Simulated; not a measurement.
# Fe2Cl4, r2SCAN: a self-consistent calculation at fixed positions

Program: an electronic-structure code (development build), plane waves with its own PAW datasets. The cell is a known structure type with other elements put in, at an estimated volume. It was generated, and needn't be a real material.

## Input

Lengths are in Å, energies in eV and positions fractional. Keys for the starting density, mixing and convergence are left out.

```yaml
crystal:
  lattice:
    - [5.80254305, 0.0, 0.0]
    - [0.0, 5.80254305, 0.0]
    - [0.0, 0.0, 3.8143114]
  atoms:
    - { symbol: Fe, position: [0.0, 0.0, 0.0], spin: 4.0 }
    - { symbol: Fe, position: [0.5, 0.5, 0.5], spin: -4.0 }
    - { symbol: Cl, position: [0.304, 0.304, 0.0] }
    - { symbol: Cl, position: [0.696, 0.696, 0.0] }
    - { symbol: Cl, position: [0.804, 0.196, 0.5] }
    - { symbol: Cl, position: [0.196, 0.804, 0.5] }
kpoints:
  mp_grid: { grid: [3, 3, 5], shift: [0.5, 0.5, 0.0] }
magnetization:
  spin_polarized: true
scf:
  occupations: { method: fermi_dirac, width: 0.0228 }
hamiltonian:
  pseudopotentials: { kind: paw }
  xc: r2scan
basis:
  ecutwfc: 500
```

## Result

- Free energy: -13312.3432 eV per cell, -2218.7239 eV per atom (its zero depends on the PAW datasets)
- Energy extrapolated to zero smearing: -13312.3432 eV per cell
- Valence electrons: 60
- k-points at the start of the run: 12
- Spin: collinear
- Total spin moment of the cell: about 0.0 μB

Electrons near each atom are the smooth valence density's integral over a sphere (radii in Å: Fe 1.40, Cl 1.28). The spheres may overlap, only waves up to 11 Å⁻¹ are summed, and the values aren't ionic charges. The spin moments are the program's own, from other spheres that don't overlap.

| Atom | Electrons | Spin moment, μB |
|---|---|---|
| Fe 1 | 14.99 | 3.54 |
| Fe 2 | 14.99 | -3.54 |
| Cl 3 | 6.28 | -0.02 |
| Cl 4 | 6.28 | -0.02 |
| Cl 5 | 6.28 | 0.02 |
| Cl 6 | 6.28 | 0.02 |

Long-wave Fourier components of the smooth valence density, as the integral over the cell of the density times exp(-iG·r), in electrons:

| h k l | d, Å | Re | Im |
|---|---|---|---|
| 1 1 0 | 4.103 | 27.9 | 0.00 |
| 1 -1 0 | 4.103 | 27.9 | 0.00 |
| 0 1 1 | 3.187 | 18.2 | 0.00 |
| 0 1 -1 | 3.187 | 18.2 | 0.00 |
| 1 0 1 | 3.187 | 18.2 | 0.00 |
| 1 0 -1 | 3.187 | 18.2 | 0.00 |
| 0 2 0 | 2.901 | 11.9 | 0.00 |
| 2 0 0 | 2.901 | 11.9 | 0.00 |
| 1 1 1 | 2.794 | -11.1 | 0.00 |
| 1 1 -1 | 2.794 | -11.1 | 0.00 |
| 1 -1 1 | 2.794 | 11.1 | 0.00 |
| 1 -1 -1 | 2.794 | 11.1 | 0.00 |
| 1 2 0 | 2.595 | 6.71 | 0.00 |
| 1 -2 0 | 2.595 | -6.71 | 0.00 |

This state isn't known to be the ground state.
